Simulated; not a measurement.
# W2O4, LDA +U with spin-orbit coupling: a self-consistent calculation at fixed positions

Program: an electronic-structure code (development build), plane waves with its own PAW datasets. The cell is a known structure type with other elements put in, at an estimated volume. It was generated, and needn't be a real material.

## Input

Lengths are in Å, energies in eV and positions fractional. Keys for the starting density, mixing and convergence are left out.

```yaml
crystal:
  lattice:
    - [4.81160707, 0.0, 0.0]
    - [0.0, 4.81160707, 0.0]
    - [0.0, 0.0, 3.16291797]
  atoms:
    - { symbol: W, position: [0.0, 0.0, 0.0] }
    - { symbol: W, position: [0.5, 0.5, 0.5] }
    - { symbol: O, position: [0.304, 0.304, 0.0] }
    - { symbol: O, position: [0.696, 0.696, 0.0] }
    - { symbol: O, position: [0.804, 0.196, 0.5] }
    - { symbol: O, position: [0.196, 0.804, 0.5] }
kpoints:
  mp_grid: { grid: [4, 4, 6], shift: [0.5, 0.5, 0.5] }
magnetization:
  noncollinear: true
  spin_orbit: true
scf:
  occupations: { method: fermi_dirac }
hamiltonian:
  pseudopotentials: { kind: paw_fr }
  xc: lda
  hubbard:
    projectors: all-electron-ortho-atomic
    sites: [{ species: W, l: d, u: 3.04, j: 0.78 }]
basis:
  ecutwfc: 420
```

## Result

- Free energy: -22522.9923 eV per cell, -3753.8321 eV per atom (its zero depends on the PAW datasets)
- Energy extrapolated to zero smearing: -22522.9407 eV per cell
- Valence electrons: 52
- k-points at the start of the run: 9
- Spin: spinor wavefunctions, with every site's spin moment under 0.01 μB

Electrons near each atom are the smooth valence density's integral over a sphere (radii in Å: W 1.40, O 0.95). The spheres may overlap, only waves up to 11 Å⁻¹ are summed, and the values aren't ionic charges.

| Atom | Electrons |
|---|---|
| W 1 | 12.62 |
| W 2 | 12.62 |
| O 3 | 5.72 |
| O 4 | 5.72 |
| O 5 | 5.72 |
| O 6 | 5.72 |

Eigenvalues of the Hubbard occupation matrices (spin and orbital together):

- W 1 5d: 0.22 0.22 0.31 0.31 0.32 0.32 0.50 0.50 0.70 0.70
- W 2 5d: 0.22 0.22 0.31 0.31 0.32 0.32 0.50 0.50 0.70 0.70

Long-wave Fourier components of the smooth valence density, as its integral over the cell times exp(-iG·r), in electrons:

| h k l | d, Å | Re | Im |
|---|---|---|---|
| 1 1 0 | 3.402 | 18.3 | 0.00 |
| 1 -1 0 | 3.402 | 18.3 | 0.00 |
| 0 1 1 | 2.643 | 7.05 | 0.00 |
| 0 1 -1 | 2.643 | 7.05 | 0.00 |
| 1 0 1 | 2.643 | 7.05 | 0.00 |
| 1 0 -1 | 2.643 | 7.05 | 0.00 |
| 0 2 0 | 2.406 | -0.63 | 0.00 |
| 2 0 0 | 2.406 | -0.63 | 0.00 |
| 1 1 1 | 2.317 | -12.7 | 0.00 |
| 1 1 -1 | 2.317 | -12.7 | 0.00 |
| 1 -1 1 | 2.317 | 12.7 | 0.00 |
| 1 -1 -1 | 2.317 | 12.7 | 0.00 |
| 1 2 0 | 2.152 | 7.86 | 0.00 |
| 1 -2 0 | 2.152 | -7.86 | 0.00 |

A later search on this cell and these settings reached a state 147 meV per atom lower, so the state above isn't the ground state.
